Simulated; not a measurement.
# IrMn3N, B3LYP: a self-consistent calculation at fixed positions

Program: an electronic-structure code (development build), plane waves with its own PAW datasets. The cell is strained, with displaced atoms. It was generated, and needn't be a real material.

## Input

Lengths are in Å, energies in eV and positions fractional. Keys for the starting density, mixing and convergence are left out.

```yaml
crystal:
  lattice:
    - [4.02026, -0.022139, 0.001041]
    - [-0.022139, 3.918905, 0.004996]
    - [0.001041, 0.004996, 4.07547]
  atoms:
    - { symbol: Ir, position: [0.998932, 0.97675, 0.989717], spin: 1.0 }
    - { symbol: Mn, position: [0.980396, 0.502296, 0.514536], spin: 4.5 }
    - { symbol: Mn, position: [0.54663, 0.027565, 0.496101], spin: 4.5 }
    - { symbol: Mn, position: [0.489145, 0.503956, 0.993051], spin: 4.5 }
    - { symbol: "N", position: [0.489058, 0.51332, 0.489171] }
kpoints:
  mp_grid: { grid: [3, 3, 3], shift: [0, 0, 0] }
magnetization:
  spin_polarized: true
scf:
  occupations: { method: cold, width: 0.0152 }
hamiltonian:
  pseudopotentials: { kind: paw }
  xc: b3lyp
basis:
  ecutwfc: 420
```

## Result

The hybrid ran on the mesh above. Its free energy and density were then corrected to a 5×5×5 mesh, by adding the change that a BLYP run showed between the two meshes.

- Free energy: -24048.7905 eV per cell, -4809.7581 eV per atom (its zero depends on the PAW datasets)
- Valence electrons: 67
- k-points at the start of the run: 14
- Spin: collinear
- Total spin moment of the cell: about 4.0 μB

Electrons near each atom are the smooth valence density's integral over a sphere (radii in Å: Ir 1.40, Mn 1.40, N 1.02). The spheres may overlap, only waves up to 11 Å⁻¹ are summed, and the values aren't ionic charges. The spin moments are the program's own, from other spheres that don't overlap.

| Atom | Electrons | Spin moment, μB |
|---|---|---|
| Ir 1 | 15.97 | 0.37 |
| Mn 2 | 14.68 | 3.37 |
| Mn 3 | 14.78 | -3.20 |
| Mn 4 | 14.59 | 3.46 |
| N 5 | 5.15 | -0.05 |

Long-wave Fourier components of the smooth valence density, as its integral over the cell times exp(-iG·r), in electrons:

| h k l | d, Å | Re | Im |
|---|---|---|---|
| 0 0 1 | 4.075 | -3.41 | 1.89 |
| 1 0 0 | 4.020 | -2.98 | 3.95 |
| 0 1 0 | 3.919 | -3.74 | 0.57 |
| 1 0 1 | 2.863 | 2.37 | -2.97 |
| 1 0 -1 | 2.861 | 2.43 | -6.11 |
| 0 1 1 | 2.828 | 2.51 | 2.18 |
| 1 -1 0 | 2.822 | 2.63 | -0.04 |
| 0 1 -1 | 2.821 | 2.76 | 3.69 |
| 1 1 0 | 2.791 | 3.57 | 5.21 |
| 1 -1 -1 | 2.322 | 30.0 | -0.53 |
| 1 -1 1 | 2.318 | 30.3 | -0.35 |
| 1 1 1 | 2.305 | 29.2 | -1.35 |
| 1 1 -1 | 2.300 | 29.0 | -1.48 |
| 0 0 2 | 2.038 | 30.8 | 0.72 |

This state isn't known to be the ground state.
